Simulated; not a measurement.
# Be4Li4F4, r2SCAN: a self-consistent calculation at fixed positions

Program: an electronic-structure code (development build), plane waves with its own PAW datasets. The cell is a known structure type with other elements put in, then strained and with its atoms displaced. It was generated, and needn't be a real material.

## Input

Lengths are in Å, energies in eV and positions fractional. Keys for the starting density, mixing and convergence are left out.

```yaml
crystal:
  lattice:
    - [4.690134, 0.021325, -0.085191]
    - [0.022358, 4.78765, -0.120745]
    - [1.168445, -0.115092, 4.820503]
  atoms:
    - { symbol: Be, position: [0.692739, 0.389768, 0.388634] }
    - { symbol: Be, position: [0.795276, 0.876789, 0.123479] }
    - { symbol: Be, position: [0.314436, 0.587181, 0.614404] }
    - { symbol: Be, position: [0.181294, 0.090257, 0.880222] }
    - { symbol: Li, position: [0.220444, 0.553055, 0.084402] }
    - { symbol: Li, position: [0.256977, 0.039093, 0.406744] }
    - { symbol: Li, position: [0.755913, 0.435708, 0.89266] }
    - { symbol: Li, position: [0.739202, 0.946153, 0.573556] }
    - { symbol: F, position: [0.941567, 0.1752, 0.194066] }
    - { symbol: F, position: [0.535772, 0.703013, 0.310592] }
    - { symbol: F, position: [0.066961, 0.80966, 0.793938] }
    - { symbol: F, position: [0.46122, 0.300509, 0.673032] }
kpoints:
  mp_grid: { grid: [4, 4, 4], shift: [0.5, 0.5, 0.5] }
magnetization:
  spin_polarized: false
scf:
  occupations: { method: fermi_dirac }
  lower_state_search: "off"
hamiltonian:
  pseudopotentials: { kind: paw }
  xc: r2scan
total_charge: -1
basis:
  ecutwfc: 500
```

## Result

- Free energy: -4418.2244 eV per cell, -368.1854 eV per atom (its zero depends on the PAW datasets)
- Energy extrapolated to zero smearing: -4418.1886 eV per cell
- Valence electrons: 49
- k-points at the start of the run: 32
- Spin: not polarised

Electrons near each atom are the smooth valence density's integral over a sphere (radii in Å: Be 1.31, Li 1.40, F 0.96). The spheres may overlap, only waves up to 11 Å⁻¹ are summed, and the values aren't ionic charges.

| Atom | Electrons |
|---|---|
| Be 1 | 3.35 |
| Be 2 | 3.35 |
| Be 3 | 3.62 |
| Be 4 | 3.54 |
| Li 5 | 3.21 |
| Li 6 | 3.29 |
| Li 7 | 3.22 |
| Li 8 | 3.28 |
| F 9 | 6.88 |
| F 10 | 6.87 |
| F 11 | 6.90 |
| F 12 | 6.89 |

Long-wave Fourier components of the smooth valence density, as its integral over the cell times exp(-iG·r), in electrons:

| h k l | d, Å | Re | Im |
|---|---|---|---|
| 0 0 1 | 4.836 | -1.57 | -0.10 |
| 0 1 0 | 4.783 | 1.27 | 0.39 |
| 1 0 0 | 4.577 | -0.33 | -0.27 |
| 1 0 1 | 3.760 | 13.6 | 0.12 |
| 0 1 -1 | 3.489 | -2.05 | 0.97 |
| 1 1 0 | 3.341 | 8.99 | 0.14 |
| 0 1 1 | 3.319 | -1.41 | -0.75 |
| 1 -1 0 | 3.274 | 5.82 | -0.04 |
| 1 0 -1 | 3.012 | 4.82 | -0.17 |
| 1 -1 1 | 2.988 | 13.9 | 0.05 |
| 1 1 1 | 2.925 | -12.2 | -0.24 |
| 1 1 -1 | 2.602 | 17.5 | -0.81 |
| 1 -1 -1 | 2.499 | -19.6 | 1.22 |
| 0 0 2 | 2.418 | -11.2 | -0.85 |

This state isn't known to be the ground state.
